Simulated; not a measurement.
# Rh4Y2, r2SCAN: a self-consistent calculation at fixed positions

Program: an electronic-structure code (development build), plane waves with its own PAW datasets. The cell is strained, with displaced atoms. It was generated, and needn't be a real material.

## Input

Lengths are in Å, energies in eV and positions fractional. Keys for the starting density, mixing and convergence are left out.

```yaml
crystal:
  lattice:
    - [0.110571, 3.758641, 3.833441]
    - [3.758471, 0.020147, 3.923866]
    - [3.669176, 3.759771, 0.109441]
  atoms:
    - { symbol: Rh, position: [0.633656, 0.621371, 0.627835] }
    - { symbol: Rh, position: [0.144769, 0.611836, 0.629242] }
    - { symbol: Rh, position: [0.641036, 0.633821, 0.12442] }
    - { symbol: Rh, position: [0.587325, 0.130251, 0.645983] }
    - { symbol: "Y", position: [0.957045, 0.014035, 0.029388] }
    - { symbol: "Y", position: [0.280337, 0.245458, 0.263896] }
kpoints:
  mp_grid: { grid: [4, 4, 4], shift: [0.0, 0.5, 0.0] }
magnetization:
  spin_polarized: false
scf:
  occupations: { method: fermi_dirac, width: 0.0592 }
  lower_state_search: "off"
hamiltonian:
  pseudopotentials: { kind: paw }
  xc: r2scan
basis:
  ecutwfc: 500
```

## Result

- Free energy: -33384.5173 eV per cell, -5564.0862 eV per atom (its zero depends on the PAW datasets)
- Energy extrapolated to zero smearing: -33384.4985 eV per cell
- Valence electrons: 90
- k-points at the start of the run: 32
- Spin: not polarised

Electrons near each atom are the smooth valence density's integral over a sphere (radii in Å: Rh 1.40, Y 1.40). The spheres may overlap, only waves up to 11 Å⁻¹ are summed, and the values aren't ionic charges.

| Atom | Electrons |
|---|---|
| Rh 1 | 16.44 |
| Rh 2 | 16.49 |
| Rh 3 | 16.48 |
| Rh 4 | 16.50 |
| Y 5 | 8.98 |
| Y 6 | 8.99 |

Long-wave Fourier components of the smooth valence density, as its integral over the cell times exp(-iG·r), in electrons:

| h k l | d, Å | Re | Im |
|---|---|---|---|
| 1 1 1 | 4.413 | -10.8 | -11.0 |
| 0 1 0 | 4.381 | -12.4 | 10.3 |
| 0 0 1 | 4.244 | -10.7 | 12.0 |
| 1 0 0 | 4.242 | -15.0 | 11.6 |
| 1 1 0 | 3.820 | -4.46 | 2.16 |
| 1 0 1 | 3.749 | 3.74 | 2.25 |
| 0 1 1 | 3.655 | 3.19 | -1.53 |
| 1 2 1 | 2.714 | 8.75 | -3.45 |
| 2 1 1 | 2.682 | 7.83 | 2.65 |
| 0 1 -1 | 2.669 | 8.85 | 2.03 |
| 1 1 2 | 2.624 | 8.44 | -1.68 |
| 1 -1 0 | 2.610 | 8.73 | -1.14 |
| 1 0 -1 | 2.573 | 7.47 | 6.31 |
| 2 2 1 | 2.329 | 16.1 | -12.2 |

This state isn't known to be the ground state.
